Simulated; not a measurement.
# Pd5La, PBE with spin-orbit coupling: a self-consistent calculation at fixed positions

Program: an electronic-structure code (development build), plane waves with its own PAW datasets. The cell is strained, with displaced atoms. It was generated, and needn't be a real material.

## Input

Lengths are in Å, energies in eV and positions fractional. Keys for the starting density, mixing and convergence are left out.

```yaml
crystal:
  lattice:
    - [2.384841, 4.392595, -0.027895]
    - [-2.785822, 4.624102, 0.057059]
    - [-0.071025, 0.014077, 4.360368]
  atoms:
    - { symbol: Pd, position: [0.416146, 0.319988, 0.012428] }
    - { symbol: Pd, position: [0.665795, 0.632803, 0.10344] }
    - { symbol: Pd, position: [0.496315, 0.490314, 0.483241] }
    - { symbol: Pd, position: [0.452447, 0.036196, 0.479907] }
    - { symbol: Pd, position: [0.012897, 0.492541, 0.519472] }
    - { symbol: La, position: [0.023893, 0.960195, 0.978537] }
kpoints:
  mp_grid: { grid: [4, 4, 4], shift: [0.5, 0.5, 0.5] }
magnetization:
  noncollinear: true
  spin_orbit: true
scf:
  occupations: { method: gaussian, width: 0.1525 }
hamiltonian:
  pseudopotentials: { kind: paw_fr }
  xc: pbe
basis:
  ecutwfc: 420
```

## Result

- Free energy: -41129.1757 eV per cell, -6854.8626 eV per atom (its zero depends on the PAW datasets)
- Energy extrapolated to zero smearing: -41129.1447 eV per cell
- Valence electrons: 101
- k-points at the start of the run: 32
- Spin: spinor wavefunctions, with every site's spin moment under 0.01 μB

Electrons near each atom are the smooth valence density's integral over a sphere (radii in Å: Pd 1.40, La 1.40). The spheres may overlap, only waves up to 11 Å⁻¹ are summed, and the values aren't ionic charges.

| Atom | Electrons |
|---|---|
| Pd 1 | 17.75 |
| Pd 2 | 17.93 |
| Pd 3 | 18.03 |
| Pd 4 | 17.65 |
| Pd 5 | 17.78 |
| La 6 | 8.30 |

Long-wave Fourier components of the smooth valence density, as its integral over the cell times exp(-iG·r), in electrons:

| h k l | d, Å | Re | Im |
|---|---|---|---|
| 0 1 0 | 4.653 | -24.8 | -5.66 |
| 1 1 0 | 4.495 | -13.8 | 1.98 |
| 0 0 1 | 4.359 | -10.7 | -10.6 |
| 1 0 0 | 4.309 | -27.3 | -1.51 |
| 0 1 1 | 3.232 | 9.21 | 5.59 |
| 1 1 1 | 3.136 | 6.18 | 4.32 |
| 0 1 -1 | 3.132 | 0.76 | -2.90 |
| 1 1 -1 | 3.122 | 18.4 | 1.05 |
| 1 0 -1 | 3.103 | -5.10 | -2.84 |
| 1 0 1 | 3.027 | 5.67 | 15.2 |
| 1 2 0 | 2.697 | 12.2 | 2.14 |
| 1 -1 0 | 2.577 | 12.1 | -13.2 |
| 2 1 0 | 2.496 | 7.44 | -2.34 |
| 0 2 0 | 2.326 | 21.4 | -3.02 |

This state isn't known to be the ground state.
